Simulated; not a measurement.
# I2Ca6Hg2, a composed functional: a self-consistent calculation at fixed positions

Program: an electronic-structure code (development build), plane waves with its own PAW datasets. The cell is a known structure type with other elements put in, at an estimated volume. It was generated, and needn't be a real material.

## Input

Lengths are in Å, energies in eV and positions fractional. Keys for the starting density, mixing and convergence are left out.

```yaml
crystal:
  lattice:
    - [3.470828, 6.011646, 0.0]
    - [-3.470828, 6.011646, 0.0]
    - [0.0, 0.0, 6.553055]
  atoms:
    - { symbol: I, position: [0.3333, 0.3334, 0.25] }
    - { symbol: I, position: [0.6666, 0.6667, 0.75] }
    - { symbol: Ca, position: [0.33, 0.67, 0.0] }
    - { symbol: Ca, position: [0.33, 0.0, 0.5] }
    - { symbol: Ca, position: [0.0, 0.33, 0.0] }
    - { symbol: Ca, position: [0.67, 0.33, 0.5] }
    - { symbol: Ca, position: [0.67, 0.0, 0.0] }
    - { symbol: Ca, position: [0.0, 0.67, 0.5] }
    - { symbol: Hg, position: [0.0, 0.0, 0.25] }
    - { symbol: Hg, position: [0.0, 0.0, 0.75] }
kpoints:
  mp_grid: { grid: [2, 2, 2], shift: [0, 0, 0] }
magnetization:
  spin_polarized: false
scf:
  occupations: { method: fermi_dirac }
hamiltonian:
  pseudopotentials: { kind: paw }
  xc:
    exchange: pbe
    correlation: pbe
    exx: { coeff: 0.158, omega: 0.246 }
basis:
  ecutwfc: 420
```

## Result

The hybrid ran on the mesh above. Its free energy and density were then corrected to a 3×3×3 mesh, by adding the change that a PBE run showed between the two meshes.

- Free energy: -53568.1480 eV per cell, -5356.8148 eV per atom (its zero depends on the PAW datasets)
- Valence electrons: 134
- k-points at the start of the run: 6
- Spin: not polarised

Electrons near each atom are the smooth valence density's integral over a sphere (radii in Å: I 1.40, Ca 1.40, Hg 1.40). The spheres may overlap, only waves up to 11 Å⁻¹ are summed, and the values aren't ionic charges.

| Atom | Electrons |
|---|---|
| I 1 | 15.39 |
| I 2 | 15.39 |
| Ca 3 | 8.60 |
| Ca 4 | 8.60 |
| Ca 5 | 8.60 |
| Ca 6 | 8.60 |
| Ca 7 | 8.60 |
| Ca 8 | 8.60 |
| Hg 9 | 18.88 |
| Hg 10 | 18.88 |

Long-wave Fourier components of the smooth valence density, as its integral over the cell times exp(-iG·r), in electrons:

| h k l | d, Å | Re | Im |
|---|---|---|---|
| 0 1 0 | 6.012 | 21.4 | 0.00 |
| 1 0 0 | 6.012 | 21.4 | 0.00 |
| 1 1 0 | 6.012 | 21.4 | 0.00 |
| 0 1 1 | 4.430 | -22.4 | 0.01 |
| 0 1 -1 | 4.430 | 22.4 | -0.01 |
| 1 0 1 | 4.430 | -22.4 | -0.01 |
| 1 0 -1 | 4.430 | 22.4 | 0.01 |
| 1 1 1 | 4.430 | 22.4 | 0.00 |
| 1 1 -1 | 4.430 | -22.4 | 0.00 |
| 1 -1 0 | 3.471 | 31.8 | 0.01 |
| 1 2 0 | 3.471 | 31.8 | -0.01 |
| 2 1 0 | 3.471 | 31.8 | 0.01 |
| 0 0 2 | 3.276 | -12.9 | 0.00 |
| 1 -1 1 | 3.067 | 0.00 | 29.5 |

This state isn't known to be the ground state.
